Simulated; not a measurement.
# Sr3Bi2As4, PBE with spin-orbit coupling: a self-consistent calculation at fixed positions

Program: an electronic-structure code (development build), plane waves with its own PAW datasets. The cell is a known structure type with other elements put in, then strained and with its atoms displaced. It was generated, and needn't be a real material.

## Input

Lengths are in Å, energies in eV and positions fractional. Keys for the starting density, mixing and convergence are left out.

```yaml
crystal:
  lattice:
    - [-0.001281, 4.667165, -0.003671]
    - [8.78088, -2.335992, -0.00164]
    - [2.951097, 0.004613, -6.912123]
  atoms:
    - { symbol: Sr, position: [0.092006, 0.264997, 0.433194] }
    - { symbol: Sr, position: [0.864933, 0.72774, 0.566387] }
    - { symbol: Sr, position: [0.01659, 0.014958, 0.04093] }
    - { symbol: Bi, position: [0.334363, 0.651683, 0.979976] }
    - { symbol: Bi, position: [0.637515, 0.376942, 0.015814] }
    - { symbol: As, position: [0.211511, 0.366712, 0.865129] }
    - { symbol: As, position: [0.823765, 0.574372, 0.186966] }
    - { symbol: As, position: [0.440504, 0.96452, 0.661382] }
    - { symbol: As, position: [0.47349, 0.016944, 0.386776] }
kpoints:
  mp_grid: { grid: [4, 3, 3], shift: [0.0, 0.5, 0.5] }
magnetization:
  noncollinear: true
  spin_orbit: true
scf:
  occupations: { method: gaussian, width: 0.0108 }
hamiltonian:
  pseudopotentials: { kind: paw_fr }
  xc: pbe
basis:
  ecutwfc: 420
```

## Result

- Free energy: -54935.1668 eV per cell, -6103.9074 eV per atom (its zero depends on the PAW datasets)
- Energy extrapolated to zero smearing: -54935.1665 eV per cell
- Valence electrons: 120
- k-points at the start of the run: 19
- Spin: spinor wavefunctions, with every site's spin moment under 0.01 μB

Electrons near each atom are the smooth valence density's integral over a sphere (radii in Å: Sr 1.40, Bi 1.40, As 1.40). The spheres may overlap, only waves up to 11 Å⁻¹ are summed, and the values aren't ionic charges.

| Atom | Electrons |
|---|---|
| Sr 1 | 7.98 |
| Sr 2 | 8.00 |
| Sr 3 | 8.02 |
| Bi 4 | 13.00 |
| Bi 5 | 13.23 |
| As 6 | 14.35 |
| As 7 | 14.15 |
| As 8 | 14.70 |
| As 9 | 14.71 |

Long-wave Fourier components of the smooth valence density, as its integral over the cell times exp(-iG·r), in electrons:

| h k l | d, Å | Re | Im |
|---|---|---|---|
| 0 1 0 | 8.074 | -5.14 | -1.80 |
| 0 0 1 | 6.911 | 15.6 | -1.46 |
| 0 1 1 | 6.713 | -34.4 | 0.52 |
| 1 -1 0 | 4.485 | -8.41 | -7.48 |
| 1 0 0 | 4.482 | -11.3 | -8.04 |
| 0 1 -1 | 4.456 | -33.2 | -8.04 |
| 0 2 1 | 4.298 | -19.8 | -4.69 |
| 0 2 0 | 4.037 | 19.1 | 3.77 |
| 1 0 1 | 3.966 | 23.7 | -8.93 |
| 1 -1 -1 | 3.962 | 30.9 | 2.69 |
| 0 1 2 | 3.755 | 17.1 | -5.08 |
| 1 -1 1 | 3.590 | -2.64 | 4.52 |
| 1 0 -1 | 3.584 | -13.7 | 3.74 |
| 1 1 1 | 3.531 | 25.4 | 3.44 |

This state isn't known to be the ground state.
